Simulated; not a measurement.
# MnV, a composed functional: a self-consistent calculation at fixed positions

Program: an electronic-structure code (development build), plane waves with its own PAW datasets. The cell matches entry 1522977 of the Crystallography Open Database, at 0.984 times its volume per atom.

## Input

Lengths are in Å, energies in eV and positions fractional. Keys for the starting density, mixing and convergence are left out.

```yaml
crystal:
  lattice:
    - [2.884103, 0.0, 0.0]
    - [0.0, 2.884103, 0.0]
    - [0.0, 0.0, 2.884103]
  atoms:
    - { symbol: Mn, position: [0.0, 0.0, 0.0] }
    - { symbol: V, position: [0.5, 0.5, 0.5] }
kpoints:
  mp_grid: { grid: [4, 4, 4], shift: [0, 0, 0] }
magnetization:
  spin_polarized: false
scf:
  occupations: { method: fermi_dirac, width: 0.026 }
hamiltonian:
  pseudopotentials: { kind: paw }
  xc: { exchange: pbe, correlation: pbe, exx: { coeff: 0.382 } }
basis:
  ecutwfc: 420
```

## Result

The hybrid ran on the mesh above. Its free energy and density were then corrected to a 6×6×6 mesh, by adding the change that a PBE run showed between the two meshes.

- Free energy: -6807.0128 eV per cell, -3403.5064 eV per atom (its zero depends on the PAW datasets)
- Valence electrons: 28
- k-points at the start of the run: 10
- Spin: not polarised

Electrons near each atom are the smooth valence density's integral over a sphere (radii in Å: Mn 1.40, V 1.40). The spheres may overlap, only waves up to 11 Å⁻¹ are summed, and the values aren't ionic charges.

| Atom | Electrons |
|---|---|
| Mn 1 | 15.15 |
| V 2 | 12.57 |

Long-wave Fourier components of the smooth valence density, as its integral over the cell times exp(-iG·r), in electrons:

| h k l | d, Å | Re | Im |
|---|---|---|---|
| 0 0 1 | 2.884 | 2.17 | 0.00 |
| 0 1 0 | 2.884 | 2.17 | 0.00 |
| 1 0 0 | 2.884 | 2.17 | 0.00 |
| 0 1 1 | 2.039 | 13.2 | 0.00 |
| 0 1 -1 | 2.039 | 13.2 | 0.00 |
| 1 0 1 | 2.039 | 13.2 | 0.00 |
| 1 0 -1 | 2.039 | 13.2 | 0.00 |
| 1 1 0 | 2.039 | 13.2 | 0.00 |
| 1 -1 0 | 2.039 | 13.2 | 0.00 |
| 1 1 1 | 1.665 | 1.61 | 0.00 |
| 1 1 -1 | 1.665 | 1.61 | 0.00 |
| 1 -1 1 | 1.665 | 1.61 | 0.00 |
| 1 -1 -1 | 1.665 | 1.61 | 0.00 |
| 0 0 2 | 1.442 | 8.12 | 0.00 |

This state isn't known to be the ground state.
